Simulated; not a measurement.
# V5Yb, PBE +U: a self-consistent calculation at fixed positions

Program: an electronic-structure code (development build), plane waves with its own PAW datasets. The cell is a known structure type with other elements put in, at an estimated volume. It was generated, and needn't be a real material.

## Input

Lengths are in Å, energies in eV and positions fractional. Keys for the starting density, mixing and convergence are left out.

```yaml
crystal:
  lattice:
    - [5.16848234, 0.0, 0.0]
    - [-2.58424117, 4.47603901, 0.0]
    - [0.0, 0.0, 4.25816097]
  atoms:
    - { symbol: V, position: [0.5, 0.0, 0.5], spin: 2.0 }
    - { symbol: V, position: [0.5, 0.5, 0.5], spin: -2.0 }
    - { symbol: V, position: [0.0, 0.5, 0.5], spin: 2.0 }
    - { symbol: V, position: [0.3333, 0.6667, 0.0], spin: -2.0 }
    - { symbol: V, position: [0.6666, 0.3333, 0.0], spin: 2.0 }
    - { symbol: Yb, position: [0.0, 0.0, 0.0], spin: -1.0 }
kpoints:
  mp_grid: { grid: [4, 4, 4], shift: [0.0, 0.0, 0.5] }
magnetization:
  spin_polarized: true
scf:
  occupations: { method: fermi_dirac }
hamiltonian:
  pseudopotentials: { kind: paw }
  xc: pbe
  hubbard:
    projectors: all-electron-ortho-atomic
    sites:
      - { species: V, l: d, u_eff: 1.44 }
      - { species: Yb, l: f, u_eff: 3.48 }
basis:
  ecutwfc: 420
```

## Result

- Free energy: -28346.1837 eV per cell, -4724.3640 eV per atom (its zero depends on the PAW datasets)
- Energy extrapolated to zero smearing: -28346.0646 eV per cell
- Valence electrons: 89
- k-points at the start of the run: 20
- Spin: collinear
- Total spin moment of the cell: about -1.8 μB

Electrons near each atom are the smooth valence density's integral over a sphere (radii in Å: V 1.40, Yb 1.40). The spheres may overlap, only waves up to 11 Å⁻¹ are summed, and the values aren't ionic charges. The spin moments are the program's own, from other spheres that don't overlap.

| Atom | Electrons | Spin moment, μB |
|---|---|---|
| V 1 | 12.47 | 1.54 |
| V 2 | 12.44 | -1.41 |
| V 3 | 12.47 | 1.53 |
| V 4 | 12.40 | -1.53 |
| V 5 | 12.40 | -1.53 |
| Yb 6 | 22.23 | -0.10 |

Long-wave Fourier components of the smooth valence density, as its integral over the cell times exp(-iG·r), in electrons:

| h k l | d, Å | Re | Im |
|---|---|---|---|
| 0 1 0 | 4.476 | -1.10 | 0.00 |
| 1 0 0 | 4.476 | -1.10 | 0.00 |
| 1 -1 0 | 4.476 | -1.15 | 0.00 |
| 0 0 1 | 4.258 | 9.23 | 0.00 |
| 0 1 1 | 3.085 | 16.8 | 0.00 |
| 0 1 -1 | 3.085 | 16.8 | 0.00 |
| 1 0 1 | 3.085 | 16.8 | 0.00 |
| 1 0 -1 | 3.085 | 16.8 | 0.00 |
| 1 -1 1 | 3.085 | 16.8 | 0.00 |
| 1 -1 -1 | 3.085 | 16.8 | 0.00 |
| 1 1 0 | 2.584 | 22.4 | 0.00 |
| 1 -2 0 | 2.584 | 22.5 | 0.00 |
| 2 -1 0 | 2.584 | 22.5 | 0.01 |
| 0 2 0 | 2.238 | 26.2 | 0.00 |

This state isn't known to be the ground state.
